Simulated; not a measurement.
# KF3CoS2O4, PBE +U: a self-consistent calculation at fixed positions

Program: an electronic-structure code (development build), plane waves with its own PAW datasets. The cell is a stack of two films. It was generated, and needn't be a real material.

## Input

Lengths are in Å, energies in eV and positions fractional. Keys for the starting density, mixing and convergence are left out.

```yaml
crystal:
  lattice:
    - [4.283018, -0.056452, 0.001895]
    - [0.129031, -4.226518, 0.023243]
    - [0.005077, -0.06222, 11.57811]
  atoms:
    - { symbol: K, position: [0.942758, 0.076728, 0.259312] }
    - { symbol: F, position: [0.907669, 0.587511, 0.073137] }
    - { symbol: F, position: [0.451585, 0.573199, 0.266671] }
    - { symbol: F, position: [0.427948, 0.037238, 0.092846] }
    - { symbol: Co, position: [0.447561, 0.545877, 0.073297] }
    - { symbol: S, position: [0.846778, 0.598944, 0.53398] }
    - { symbol: S, position: [0.361559, 0.101669, 0.822335] }
    - { symbol: O, position: [0.146612, 0.542351, 0.46295] }
    - { symbol: O, position: [0.802858, 0.870002, 0.627593] }
    - { symbol: O, position: [0.633133, 0.083723, 0.901021] }
    - { symbol: O, position: [0.346362, 0.342604, 0.748143] }
kpoints:
  mp_grid: { grid: [4, 4, 2], shift: [0.5, 0.0, 0.0] }
magnetization:
  spin_polarized: true
scf:
  occupations: { method: fermi_dirac, width: 0.012 }
hamiltonian:
  pseudopotentials: { kind: paw }
  xc: pbe
  hubbard:
    projectors: all-electron-ortho-atomic
    sites: [{ species: Co, l: d, u_eff: 5.49 }]
basis:
  ecutwfc: 420
```

## Result

- Free energy: -13157.9755 eV per cell, -1196.1796 eV per atom (its zero depends on the PAW datasets)
- Energy extrapolated to zero smearing: -13157.9755 eV per cell
- Valence electrons: 83
- k-points at the start of the run: 16
- Spin: collinear
- Total spin moment of the cell: about 3.0 μB

Electrons near each atom are the smooth valence density's integral over a sphere (radii in Å: K 1.40, F 0.96, Co 1.39, S 1.32, O 0.95). The spheres may overlap, only waves up to 11 Å⁻¹ are summed, and the values aren't ionic charges. The spin moments are the program's own, from other spheres that don't overlap.

| Atom | Electrons | Spin moment, μB |
|---|---|---|
| K 1 | 7.81 | 0.00 |
| F 2 | 6.68 | 0.04 |
| F 3 | 6.64 | 0.03 |
| F 4 | 6.69 | 0.04 |
| Co 5 | 15.85 | 2.60 |
| S 6 | 6.62 | 0.00 |
| S 7 | 8.28 | 0.00 |
| O 8 | 5.68 | 0.00 |
| O 9 | 5.62 | 0.00 |
| O 10 | 5.80 | 0.00 |
| O 11 | 6.07 | 0.00 |

Eigenvalues of the Hubbard occupation matrices (spin up; spin down):

- Co 5 3d: 0.99 1.00 1.00 1.00 1.00; 0.03 0.05 0.08 1.00 1.00

Long-wave Fourier components of the smooth valence density, as its integral over the cell times exp(-iG·r), in electrons:

| h k l | d, Å | Re | Im |
|---|---|---|---|
| 0 0 1 | 11.578 | 17.5 | -11.3 |
| 0 0 2 | 5.789 | 4.21 | -17.6 |
| 1 0 0 | 4.279 | -15.7 | -2.91 |
| 0 1 0 | 4.224 | -12.5 | 3.84 |
| 1 0 1 | 4.014 | -23.3 | -2.46 |
| 1 0 -1 | 4.013 | -18.7 | -4.02 |
| 0 1 1 | 3.982 | 5.73 | 6.70 |
| 0 1 -1 | 3.955 | -8.30 | -13.8 |
| 0 0 3 | 3.859 | -1.67 | -12.3 |
| 1 0 2 | 3.442 | 2.94 | 8.24 |
| 1 0 -2 | 3.440 | -1.88 | -1.60 |
| 0 1 2 | 3.430 | -0.93 | 20.0 |
| 0 1 -2 | 3.395 | -22.7 | 0.68 |
| 1 1 0 | 3.074 | 1.17 | 12.6 |

This state isn't known to be the ground state.
